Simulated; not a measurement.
# SbNCu, r2SCAN: a self-consistent calculation at fixed positions

Program: an electronic-structure code (development build), plane waves with its own PAW datasets. The cell is a known structure type with other elements put in, then strained and with its atoms displaced. It was generated, and needn't be a real material.

## Input

Lengths are in Å, energies in eV and positions fractional. Keys for the starting density, mixing and convergence are left out.

```yaml
crystal:
  lattice:
    - [0.006386, 2.999143, 2.867362]
    - [2.925714, -0.044479, 2.918227]
    - [2.879783, 3.004077, 0.001452]
  atoms:
    - { symbol: Sb, position: [0.933728, 0.982347, 0.964755] }
    - { symbol: "N", position: [0.45332, 0.544257, 0.466825] }
    - { symbol: Cu, position: [0.298977, 0.265905, 0.238496] }
kpoints:
  mp_grid: { grid: [5, 5, 5], shift: [0.0, 0.0, 0.5] }
magnetization:
  spin_polarized: false
scf:
  occupations: { method: fermi_dirac }
  lower_state_search: "off"
hamiltonian:
  pseudopotentials: { kind: paw }
  xc: r2scan
basis:
  ecutwfc: 500
```

## Result

- Free energy: -13510.8238 eV per cell, -4503.6079 eV per atom (its zero depends on the PAW datasets)
- Energy extrapolated to zero smearing: -13510.8104 eV per cell
- Valence electrons: 39
- k-points at the start of the run: 63
- Spin: not polarised

Electrons near each atom are the smooth valence density's integral over a sphere (radii in Å: Sb 1.40, N 1.02, Cu 1.40). The spheres may overlap, only waves up to 11 Å⁻¹ are summed, and the values aren't ionic charges.

| Atom | Electrons |
|---|---|
| Sb 1 | 13.18 |
| N 2 | 4.39 |
| Cu 3 | 18.85 |

Long-wave Fourier components of the smooth valence density, as its integral over the cell times exp(-iG·r), in electrons:

| h k l | d, Å | Re | Im |
|---|---|---|---|
| 0 1 0 | 3.445 | 4.61 | -13.2 |
| 1 1 1 | 3.378 | 8.57 | 20.2 |
| 0 0 1 | 3.373 | 6.93 | -13.9 |
| 1 0 0 | 3.366 | 0.64 | -11.7 |
| 1 0 1 | 3.023 | -4.12 | 10.3 |
| 0 1 1 | 2.899 | -2.97 | 2.92 |
| 1 1 0 | 2.891 | -2.48 | 10.0 |
| 0 1 -1 | 2.107 | 19.7 | -3.70 |
| 1 -1 0 | 2.106 | 19.2 | 0.51 |
| 1 1 2 | 2.079 | 16.7 | 2.89 |
| 2 1 1 | 2.073 | 13.6 | -0.43 |
| 1 2 1 | 2.066 | 16.7 | -0.42 |
| 1 0 -1 | 2.029 | 18.4 | -2.98 |
| 1 -1 1 | 1.827 | 1.86 | -8.89 |

This state isn't known to be the ground state.
